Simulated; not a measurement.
# Pd2Co2AlC, r2SCAN: a self-consistent calculation at fixed positions

Program: an electronic-structure code (development build), plane waves with its own PAW datasets. The cell is a known structure type with other elements put in, at an estimated volume. It was generated, and needn't be a real material.

## Input

Lengths are in Å, energies in eV and positions fractional. Keys for the starting density, mixing and convergence are left out.

```yaml
crystal:
  lattice:
    - [-1.847248, 2.735842, 3.956663]
    - [3.694496, 0.0, 0.0]
    - [1.847248, 2.735842, -3.956663]
  atoms:
    - { symbol: Pd, position: [0.19019, 0.69019, 0.80981] }
    - { symbol: Pd, position: [0.80981, 0.30981, 0.19019] }
    - { symbol: Co, position: [0.29263, 0.0, 0.29263] }
    - { symbol: Co, position: [0.70737, 0.0, 0.70737] }
    - { symbol: Al, position: [0.5, 0.5, 0.5] }
    - { symbol: C, position: [0.0, 0.0, 0.0] }
kpoints:
  mp_grid: { grid: [4, 5, 4], shift: [0.5, 0.0, 0.5] }
magnetization:
  spin_polarized: false
scf:
  occupations: { method: fermi_dirac }
  lower_state_search: "off"
hamiltonian:
  pseudopotentials: { kind: paw }
  xc: r2scan
basis:
  ecutwfc: 500
```

## Result

- Free energy: -25022.9622 eV per cell, -4170.4937 eV per atom (its zero depends on the PAW datasets)
- Energy extrapolated to zero smearing: -25022.8930 eV per cell
- Valence electrons: 77
- k-points at the start of the run: 26
- Spin: not polarised

Electrons near each atom are the smooth valence density's integral over a sphere (radii in Å: Pd 1.40, Co 1.39, Al 1.40, C 1.06). The spheres may overlap, only waves up to 11 Å⁻¹ are summed, and the values aren't ionic charges.

| Atom | Electrons |
|---|---|
| Pd 1 | 17.11 |
| Pd 2 | 17.11 |
| Co 3 | 17.87 |
| Co 4 | 17.87 |
| Al 5 | 2.89 |
| C 6 | 4.48 |

Long-wave Fourier components of the smooth valence density, as its integral over the cell times exp(-iG·r), in electrons:

| h k l | d, Å | Re | Im |
|---|---|---|---|
| 0 0 1 | 4.501 | 4.57 | 0.00 |
| 1 0 0 | 4.501 | 4.57 | 0.00 |
| 1 0 -1 | 3.957 | 12.2 | 0.00 |
| 0 1 0 | 3.348 | 19.2 | 0.00 |
| 1 -1 -1 | 3.348 | 19.2 | 0.00 |
| 0 1 1 | 3.062 | -27.5 | 0.00 |
| 1 -1 0 | 3.062 | -27.5 | 0.00 |
| 1 0 1 | 2.736 | 3.18 | 0.00 |
| 1 -1 -2 | 2.421 | 9.85 | 0.00 |
| 0 1 -1 | 2.421 | 9.85 | 0.00 |
| 1 1 0 | 2.421 | 9.85 | 0.00 |
| 2 -1 -1 | 2.421 | 9.85 | 0.00 |
| 1 0 -2 | 2.376 | -21.1 | 0.00 |
| 2 0 -1 | 2.376 | -21.1 | 0.00 |

This state isn't known to be the ground state.
